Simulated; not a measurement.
# O12La4Mo2, PBE: a self-consistent calculation at fixed positions

Program: an electronic-structure code (development build), plane waves with its own PAW datasets. The cell is disordered. It was generated, and needn't be a real material.

## Input

Lengths are in Å, energies in eV and positions fractional. Keys for the starting density, mixing and convergence are left out.

```yaml
crystal:
  lattice:
    - [7.889935, -0.282009, 0.458661]
    - [-0.557833, 5.29784, 1.493776]
    - [-0.537891, -0.585013, 6.697818]
  atoms:
    - { symbol: O, position: [0.46782, 0.31298, 0.25622] }
    - { symbol: O, position: [0.430833, 0.038296, 0.608803] }
    - { symbol: O, position: [0.687299, 0.284725, 0.969651] }
    - { symbol: O, position: [0.192752, 0.333087, 0.46291] }
    - { symbol: O, position: [0.278442, 0.440811, 0.680679] }
    - { symbol: O, position: [0.593559, 0.898982, 0.483174] }
    - { symbol: O, position: [0.919329, 0.179604, 0.822447] }
    - { symbol: O, position: [0.259443, 0.36996, 0.07516] }
    - { symbol: O, position: [0.425032, 0.71388, 0.630203] }
    - { symbol: O, position: [0.607194, 0.517707, 0.078666] }
    - { symbol: O, position: [0.190238, 0.128409, 0.284049] }
    - { symbol: O, position: [0.036753, 0.404254, 0.627869] }
    - { symbol: La, position: [0.856913, 0.926202, 0.237152] }
    - { symbol: La, position: [0.401154, 0.843145, 0.156871] }
    - { symbol: La, position: [0.107748, 0.879657, 0.680087] }
    - { symbol: La, position: [0.691816, 0.382645, 0.564121] }
    - { symbol: Mo, position: [0.709605, 0.828869, 0.808905] }
    - { symbol: Mo, position: [0.98369, 0.481523, 0.066061] }
kpoints:
  mp_grid: { grid: [3, 4, 3], shift: [0.0, 0.0, 0.0] }
magnetization:
  spin_polarized: false
scf:
  occupations: { method: fermi_dirac }
  lower_state_search: "off"
hamiltonian:
  pseudopotentials: { kind: paw }
  xc: pbe
basis:
  ecutwfc: 420
```

## Result

- Free energy: -41693.4744 eV per cell, -2316.3041 eV per atom (its zero depends on the PAW datasets)
- Energy extrapolated to zero smearing: -41693.1849 eV per cell
- Valence electrons: 144
- k-points at the start of the run: 19
- Spin: not polarised

Electrons near each atom are the smooth valence density's integral over a sphere (radii in Å: O 0.95, La 1.40, Mo 1.40). The spheres may overlap, only waves up to 11 Å⁻¹ are summed, and the values aren't ionic charges.

| Atom | Electrons |
|---|---|
| O 1 | 5.38 |
| O 2 | 5.44 |
| O 3 | 5.39 |
| O 4 | 5.35 |
| O 5 | 5.34 |
| O 6 | 5.52 |
| O 7 | 5.46 |
| O 8 | 5.35 |
| O 9 | 5.42 |
| O 10 | 5.41 |
| O 11 | 5.43 |
| O 12 | 5.41 |
| La 13 | 8.26 |
| La 14 | 8.03 |
| La 15 | 8.16 |
| La 16 | 8.14 |
| Mo 17 | 12.31 |
| Mo 18 | 12.21 |

Long-wave Fourier components of the smooth valence density, as its integral over the cell times exp(-iG·r), in electrons:

| h k l | d, Å | Re | Im |
|---|---|---|---|
| 1 0 0 | 7.852 | -2.46 | 3.54 |
| 0 0 1 | 6.618 | 0.46 | 6.63 |
| 0 1 0 | 5.391 | -5.07 | -6.81 |
| 1 0 1 | 5.071 | 0.64 | 15.8 |
| 1 0 -1 | 5.050 | 16.5 | 9.23 |
| 1 -1 0 | 4.710 | 2.64 | 15.0 |
| 0 1 1 | 4.639 | -19.6 | 2.15 |
| 1 1 0 | 4.219 | -16.0 | -4.42 |
| 1 -1 -1 | 4.178 | 9.09 | 5.02 |
| 2 0 0 | 3.926 | -1.04 | -6.43 |
| 0 1 -1 | 3.834 | -2.65 | -2.01 |
| 1 1 1 | 3.833 | 5.08 | 4.15 |
| 1 -1 1 | 3.569 | -12.3 | -8.80 |
| 2 0 1 | 3.383 | 6.33 | 0.80 |

This state isn't known to be the ground state.
